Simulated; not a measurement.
# EuF3Rb, PBEsol +U with spin-orbit coupling: a self-consistent calculation at fixed positions

Program: an electronic-structure code (development build), plane waves with its own PAW datasets. The cell is a known structure type with other elements put in, at an estimated volume. It was generated, and needn't be a real material.

## Input

Lengths are in Å, energies in eV and positions fractional. Keys for the starting density, mixing and convergence are left out.

```yaml
crystal:
  lattice:
    - [5.06220629, 0.0, 0.0]
    - [0.0, 5.06220629, 0.0]
    - [0.0, 0.0, 5.06220629]
  atoms:
    - { symbol: Eu, position: [0.0, 0.0, 0.0] }
    - { symbol: F, position: [0.5, 0.0, 0.0] }
    - { symbol: F, position: [0.0, 0.5, 0.0] }
    - { symbol: F, position: [0.0, 0.0, 0.5] }
    - { symbol: Rb, position: [0.5, 0.5, 0.5] }
kpoints:
  mp_grid: { grid: [4, 4, 4], shift: [0.5, 0.5, 0.5] }
magnetization:
  noncollinear: true
  spin_orbit: true
scf:
  occupations: { method: fermi_dirac }
hamiltonian:
  pseudopotentials: { kind: paw_fr }
  xc: pbesol
  hubbard:
    projectors: all-electron-ortho-atomic
    sites: [{ species: Eu, l: f, u_eff: 4.81 }]
basis:
  ecutwfc: 420
```

## Result

- Free energy: -14292.5461 eV per cell, -2858.5092 eV per atom (its zero depends on the PAW datasets)
- Energy extrapolated to zero smearing: -14292.4702 eV per cell
- Valence electrons: 47
- k-points at the start of the run: 32 (the crystal's symmetry wasn't imposed)
- Spin: spinor wavefunctions, with every site's spin moment under 0.01 μB

Electrons near each atom are the smooth valence density's integral over a sphere (radii in Å: Eu 1.40, F 0.96, Rb 1.40). The spheres may overlap, only waves up to 11 Å⁻¹ are summed, and the values aren't ionic charges.

| Atom | Electrons |
|---|---|
| Eu 1 | 14.60 |
| F 2 | 6.64 |
| F 3 | 6.64 |
| F 4 | 6.64 |
| Rb 5 | 7.42 |

Eigenvalues of the Hubbard occupation matrices (spin and orbital together):

- Eu 1 4f: 0.00 0.00 0.00 0.00 0.00 0.00 0.34 0.34 1.00 1.00 1.00 1.00 1.00 1.00

Long-wave Fourier components of the smooth valence density, as its integral over the cell times exp(-iG·r), in electrons:

| h k l | d, Å | Re | Im |
|---|---|---|---|
| 0 0 1 | 5.062 | 13.4 | 0.00 |
| 0 1 0 | 5.062 | 13.4 | 0.00 |
| 1 0 0 | 5.062 | 13.4 | 0.00 |
| 0 1 1 | 3.579 | 10.1 | 0.00 |
| 0 1 -1 | 3.579 | 10.1 | 0.00 |
| 1 0 1 | 3.579 | 10.1 | 0.00 |
| 1 0 -1 | 3.579 | 10.1 | 0.00 |
| 1 1 0 | 3.579 | 10.1 | 0.00 |
| 1 -1 0 | 3.579 | 10.1 | 0.00 |
| 1 1 1 | 2.923 | -10.9 | 0.00 |
| 1 1 -1 | 2.923 | -10.9 | 0.00 |
| 1 -1 1 | 2.923 | -10.9 | 0.00 |
| 1 -1 -1 | 2.923 | -10.9 | 0.00 |
| 0 0 2 | 2.531 | 26.4 | 0.00 |

A later search on this cell and these settings reached a state 1405 meV per atom lower, so the state above isn't the ground state.
